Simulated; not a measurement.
# Ag2Rh4F8, r2SCAN: a self-consistent calculation at fixed positions

Program: an electronic-structure code (development build), plane waves with its own PAW datasets. The cell is a known structure type with other elements put in, at an estimated volume. It was generated, and needn't be a real material.

## Input

Lengths are in Å, energies in eV and positions fractional. Keys for the starting density, mixing and convergence are left out.

```yaml
crystal:
  lattice:
    - [0.0, 4.446985, 4.446985]
    - [4.446985, 0.0, 4.446985]
    - [4.446985, 4.446985, 0.0]
  atoms:
    - { symbol: Ag, position: [0.0, 0.0, 0.0] }
    - { symbol: Ag, position: [0.25, 0.25, 0.25] }
    - { symbol: Rh, position: [0.625, 0.625, 0.625] }
    - { symbol: Rh, position: [0.125, 0.625, 0.625] }
    - { symbol: Rh, position: [0.625, 0.625, 0.125] }
    - { symbol: Rh, position: [0.625, 0.125, 0.625] }
    - { symbol: F, position: [0.3912, 0.3912, 0.3912] }
    - { symbol: F, position: [0.4236, 0.8588, 0.8588] }
    - { symbol: F, position: [0.3912, 0.3912, 0.8264] }
    - { symbol: F, position: [0.8588, 0.4236, 0.8588] }
    - { symbol: F, position: [0.8264, 0.3912, 0.3912] }
    - { symbol: F, position: [0.8588, 0.8588, 0.8588] }
    - { symbol: F, position: [0.3912, 0.8264, 0.3912] }
    - { symbol: F, position: [0.8588, 0.8588, 0.4236] }
kpoints:
  mp_grid: { grid: [4, 4, 4], shift: [0.0, 0.0, 0.0] }
magnetization:
  spin_polarized: false
scf:
  occupations: { method: fermi_dirac }
  lower_state_search: "off"
hamiltonian:
  pseudopotentials: { kind: paw }
  xc: r2scan
basis:
  ecutwfc: 500
```

## Result

- Free energy: -47331.5036 eV per cell, -3380.8217 eV per atom (its zero depends on the PAW datasets)
- Energy extrapolated to zero smearing: -47331.2380 eV per cell
- Valence electrons: 162
- k-points at the start of the run: 8
- Spin: not polarised

Electrons near each atom are the smooth valence density's integral over a sphere (radii in Å: Ag 1.40, Rh 1.40, F 0.96). The spheres may overlap, only waves up to 11 Å⁻¹ are summed, and the values aren't ionic charges.

| Atom | Electrons |
|---|---|
| Ag 1 | 18.10 |
| Ag 2 | 18.10 |
| Rh 3 | 16.35 |
| Rh 4 | 16.35 |
| Rh 5 | 16.35 |
| Rh 6 | 16.35 |
| F 7 | 6.78 |
| F 8 | 6.78 |
| F 9 | 6.78 |
| F 10 | 6.78 |
| F 11 | 6.78 |
| F 12 | 6.78 |
| F 13 | 6.78 |
| F 14 | 6.78 |

Long-wave Fourier components of the smooth valence density, as its integral over the cell times exp(-iG·r), in electrons:

| h k l | d, Å | Re | Im |
|---|---|---|---|
| 0 0 1 | 5.135 | -9.28 | 9.28 |
| 0 1 0 | 5.135 | -9.28 | 9.28 |
| 1 0 0 | 5.135 | -9.28 | 9.28 |
| 1 1 1 | 5.135 | -9.28 | -9.28 |
| 0 1 -1 | 3.144 | 28.0 | 0.00 |
| 1 0 -1 | 3.144 | 28.0 | 0.00 |
| 1 1 2 | 3.144 | 28.0 | 0.00 |
| 1 2 1 | 3.144 | 28.0 | 0.00 |
| 1 -1 0 | 3.144 | 28.0 | 0.00 |
| 2 1 1 | 3.144 | 28.0 | 0.00 |
| 0 1 2 | 2.682 | 23.9 | 23.9 |
| 0 2 1 | 2.682 | 23.9 | 23.9 |
| 1 0 2 | 2.682 | 23.9 | 23.9 |
| 1 1 -1 | 2.682 | 23.9 | -23.9 |

This state isn't known to be the ground state.
